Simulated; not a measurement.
# GeTiO3, revPBE0: a self-consistent calculation at fixed positions

Program: an electronic-structure code (development build), plane waves with its own PAW datasets. The cell is a known structure type with other elements put in, at an estimated volume. It was generated, and needn't be a real material.

## Input

Lengths are in Å, energies in eV and positions fractional. Keys for the starting density, mixing and convergence are left out.

```yaml
crystal:
  lattice:
    - [3.6992275, 0.0, 0.0]
    - [0.0, 3.6992275, 0.0]
    - [0.0, 0.0, 3.6992275]
  atoms:
    - { symbol: Ge, position: [0.0, 0.0, 0.0] }
    - { symbol: Ti, position: [0.5, 0.5, 0.5], spin: 1.0 }
    - { symbol: O, position: [0.0, 0.5, 0.5] }
    - { symbol: O, position: [0.5, 0.0, 0.5] }
    - { symbol: O, position: [0.5, 0.5, 0.0] }
kpoints:
  mp_grid: { grid: [3, 3, 3], shift: [0, 0, 0] }
magnetization:
  spin_polarized: true
scf:
  occupations: { method: fermi_dirac }
hamiltonian:
  pseudopotentials: { kind: paw }
  xc: revpbe0
basis:
  ecutwfc: 420
```

## Result

The hybrid ran on the mesh above. Its free energy and density were then corrected to a 5×5×5 mesh, by adding the change that a revPBE run showed between the two meshes.

- Free energy: -8506.9745 eV per cell, -1701.3949 eV per atom (its zero depends on the PAW datasets)
- Valence electrons: 44
- k-points at the start of the run: 4
- Spin: collinear, with every site's spin moment under 0.01 μB

Electrons near each atom are the smooth valence density's integral over a sphere (radii in Å: Ge 1.40, Ti 1.40, O 0.95). The spheres may overlap, only waves up to 11 Å⁻¹ are summed, and the values aren't ionic charges.

| Atom | Electrons |
|---|---|
| Ge 1 | 12.24 |
| Ti 2 | 13.12 |
| O 3 | 5.86 |
| O 4 | 5.86 |
| O 5 | 5.86 |

Long-wave Fourier components of the smooth valence density, as its integral over the cell times exp(-iG·r), in electrons:

| h k l | d, Å | Re | Im |
|---|---|---|---|
| 0 0 1 | 3.699 | -2.78 | 0.00 |
| 0 1 0 | 3.699 | -2.78 | 0.00 |
| 1 0 0 | 3.699 | -2.78 | 0.00 |
| 0 1 1 | 2.616 | 11.0 | 0.00 |
| 0 1 -1 | 2.616 | 11.0 | 0.00 |
| 1 0 1 | 2.616 | 11.0 | 0.00 |
| 1 0 -1 | 2.616 | 11.0 | 0.00 |
| 1 1 0 | 2.616 | 11.0 | 0.00 |
| 1 -1 0 | 2.616 | 11.0 | 0.00 |
| 1 1 1 | 2.136 | 12.6 | 0.00 |
| 1 1 -1 | 2.136 | 12.6 | 0.00 |
| 1 -1 1 | 2.136 | 12.6 | 0.00 |
| 1 -1 -1 | 2.136 | 12.6 | 0.00 |
| 0 0 2 | 1.850 | 19.3 | 0.00 |

This state isn't known to be the ground state. A hybrid can settle in a wrong state on a partly filled d or f shell, so these values are doubtful.
